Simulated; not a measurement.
# Cs4F8O2Te2, PBE: a self-consistent calculation at fixed positions

Program: an electronic-structure code (development build), plane waves with its own PAW datasets. The cell is disordered. It was generated, and needn't be a real material.

## Input

Lengths are in Å, energies in eV and positions fractional. Keys for the starting density, mixing and convergence are left out.

```yaml
crystal:
  lattice:
    - [6.833508, -1.332075, 1.640764]
    - [-1.316188, 6.832288, 0.385499]
    - [-2.259762, -0.025591, 7.959555]
  atoms:
    - { symbol: Cs, position: [0.165341, 0.5473, 0.033151] }
    - { symbol: Cs, position: [0.28973, 0.748435, 0.491266] }
    - { symbol: F, position: [0.512613, 0.12876, 0.825223] }
    - { symbol: F, position: [0.143129, 0.030938, 0.225171] }
    - { symbol: F, position: [0.089768, 0.063407, 0.661104] }
    - { symbol: F, position: [0.15232, 0.923295, 0.834713] }
    - { symbol: F, position: [0.143814, 0.229425, 0.474865] }
    - { symbol: F, position: [0.770018, 0.878119, 0.356702] }
    - { symbol: F, position: [0.961965, 0.772019, 0.263901] }
    - { symbol: F, position: [0.445938, 0.164162, 0.604983] }
    - { symbol: Cs, position: [0.733276, 0.560644, 0.691287] }
    - { symbol: Cs, position: [0.587159, 0.315476, 0.243577] }
    - { symbol: O, position: [0.781566, 0.701995, 0.02582] }
    - { symbol: O, position: [0.906764, 0.228765, 0.813551] }
    - { symbol: Te, position: [0.78821, 0.08282, 0.565687] }
    - { symbol: Te, position: [0.849989, 0.03444, 0.094653] }
kpoints:
  mp_grid: { grid: [3, 3, 3], shift: [0.5, 0.5, 0.5] }
magnetization:
  spin_polarized: false
scf:
  occupations: { method: fermi_dirac }
  lower_state_search: "off"
hamiltonian:
  pseudopotentials: { kind: paw }
  xc: pbe
basis:
  ecutwfc: 420
```

## Result

- Free energy: -44232.2428 eV per cell, -2764.5152 eV per atom (its zero depends on the PAW datasets)
- Energy extrapolated to zero smearing: -44232.0529 eV per cell
- Valence electrons: 136
- k-points at the start of the run: 14
- Spin: not polarised

Electrons near each atom are the smooth valence density's integral over a sphere (radii in Å: Cs 1.40, F 0.96, O 0.95, Te 1.40). The spheres may overlap, only waves up to 11 Å⁻¹ are summed, and the values aren't ionic charges.

| Atom | Electrons |
|---|---|
| Cs 1 | 6.68 |
| Cs 2 | 6.69 |
| F 3 | 6.53 |
| F 4 | 6.60 |
| F 5 | 6.51 |
| F 6 | 6.53 |
| F 7 | 6.56 |
| F 8 | 6.64 |
| F 9 | 6.63 |
| F 10 | 6.56 |
| Cs 11 | 6.70 |
| Cs 12 | 6.70 |
| O 13 | 5.36 |
| O 14 | 5.38 |
| Te 15 | 13.77 |
| Te 16 | 13.63 |

Long-wave Fourier components of the smooth valence density, as its integral over the cell times exp(-iG·r), in electrons:

| h k l | d, Å | Re | Im |
|---|---|---|---|
| 0 0 1 | 8.231 | -8.72 | 1.82 |
| 1 0 0 | 6.699 | 24.8 | 18.4 |
| 0 1 0 | 6.498 | 42.4 | -11.8 |
| 1 -1 0 | 5.778 | 14.8 | -0.50 |
| 0 1 1 | 5.350 | 6.56 | 11.4 |
| 1 0 -1 | 5.207 | 3.17 | 12.0 |
| 1 0 1 | 5.185 | 11.3 | -4.84 |
| 1 -1 -1 | 4.936 | -4.77 | 9.82 |
| 0 1 -1 | 4.882 | -23.1 | 7.38 |
| 1 -1 1 | 4.546 | 3.41 | -17.8 |
| 0 0 2 | 4.116 | -0.95 | -15.7 |
| 1 1 0 | 4.017 | 14.6 | 15.0 |
| 1 1 1 | 3.692 | 16.3 | 3.72 |
| 0 1 2 | 3.635 | -13.6 | -7.30 |

This state isn't known to be the ground state.
